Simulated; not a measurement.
# Sr2CdSe2O6, PBE: a self-consistent calculation at fixed positions

Program: an electronic-structure code (development build), plane waves with its own PAW datasets. The cell is a known structure type with other elements put in, at an estimated volume. It was generated, and needn't be a real material.

## Input

Lengths are in Å, energies in eV and positions fractional. Keys for the starting density, mixing and convergence are left out.

```yaml
crystal:
  lattice:
    - [5.481393, 0.0, 0.0]
    - [-2.740696, 4.74703, 0.0]
    - [-2.740696, 1.582343, 6.524178]
  atoms:
    - { symbol: Sr, position: [0.80169, 0.19831, 0.40497] }
    - { symbol: Sr, position: [0.19831, 0.80169, 0.59503] }
    - { symbol: Cd, position: [0.0, 0.0, 0.0] }
    - { symbol: Se, position: [0.63057, 0.36943, 0.89161] }
    - { symbol: Se, position: [0.36943, 0.63057, 0.10839] }
    - { symbol: O, position: [0.74897, 0.25103, 0.78901] }
    - { symbol: O, position: [0.74897, 0.70893, 0.78901] }
    - { symbol: O, position: [0.29107, 0.25103, 0.78901] }
    - { symbol: O, position: [0.25103, 0.74897, 0.21099] }
    - { symbol: O, position: [0.70893, 0.74897, 0.21099] }
    - { symbol: O, position: [0.25103, 0.29107, 0.21099] }
kpoints:
  mp_grid: { grid: [4, 4, 3], shift: [0.0, 0.0, 0.5] }
magnetization:
  spin_polarized: false
scf:
  occupations: { method: fermi_dirac }
  lower_state_search: "off"
hamiltonian:
  pseudopotentials: { kind: paw }
  xc: pbe
basis:
  ecutwfc: 420
```

## Result

- Free energy: -29679.2643 eV per cell, -2698.1149 eV per atom (its zero depends on the PAW datasets)
- Energy extrapolated to zero smearing: -29679.1565 eV per cell
- Valence electrons: 108
- k-points at the start of the run: 17
- Spin: not polarised

Electrons near each atom are the smooth valence density's integral over a sphere (radii in Å: Sr 1.40, Cd 1.40, Se 1.40, O 0.95). The spheres may overlap, only waves up to 11 Å⁻¹ are summed, and the values aren't ionic charges.

| Atom | Electrons |
|---|---|
| Sr 1 | 8.05 |
| Sr 2 | 8.05 |
| Cd 3 | 18.99 |
| Se 4 | 18.20 |
| Se 5 | 18.20 |
| O 6 | 5.91 |
| O 7 | 5.91 |
| O 8 | 5.91 |
| O 9 | 5.91 |
| O 10 | 5.91 |
| O 11 | 5.91 |

Long-wave Fourier components of the smooth valence density, as its integral over the cell times exp(-iG·r), in electrons:

| h k l | d, Å | Re | Im |
|---|---|---|---|
| 0 0 1 | 6.524 | 35.3 | 0.00 |
| 0 1 0 | 4.613 | 0.18 | 0.00 |
| 1 0 0 | 4.613 | 0.18 | 0.00 |
| 1 -1 -1 | 4.613 | 0.16 | 0.00 |
| 0 1 1 | 4.271 | 13.9 | 0.00 |
| 1 0 -1 | 4.271 | 13.9 | 0.00 |
| 1 -1 0 | 4.271 | 13.9 | 0.00 |
| 0 1 -1 | 3.407 | -15.5 | 0.00 |
| 1 0 1 | 3.407 | -15.5 | 0.00 |
| 1 -1 -2 | 3.407 | -15.4 | 0.00 |
| 0 0 2 | 3.262 | -2.04 | 0.00 |
| 0 1 2 | 3.020 | 41.3 | 0.00 |
| 1 0 -2 | 3.020 | 41.3 | 0.00 |
| 1 -1 1 | 3.020 | 41.3 | 0.00 |

This state isn't known to be the ground state.
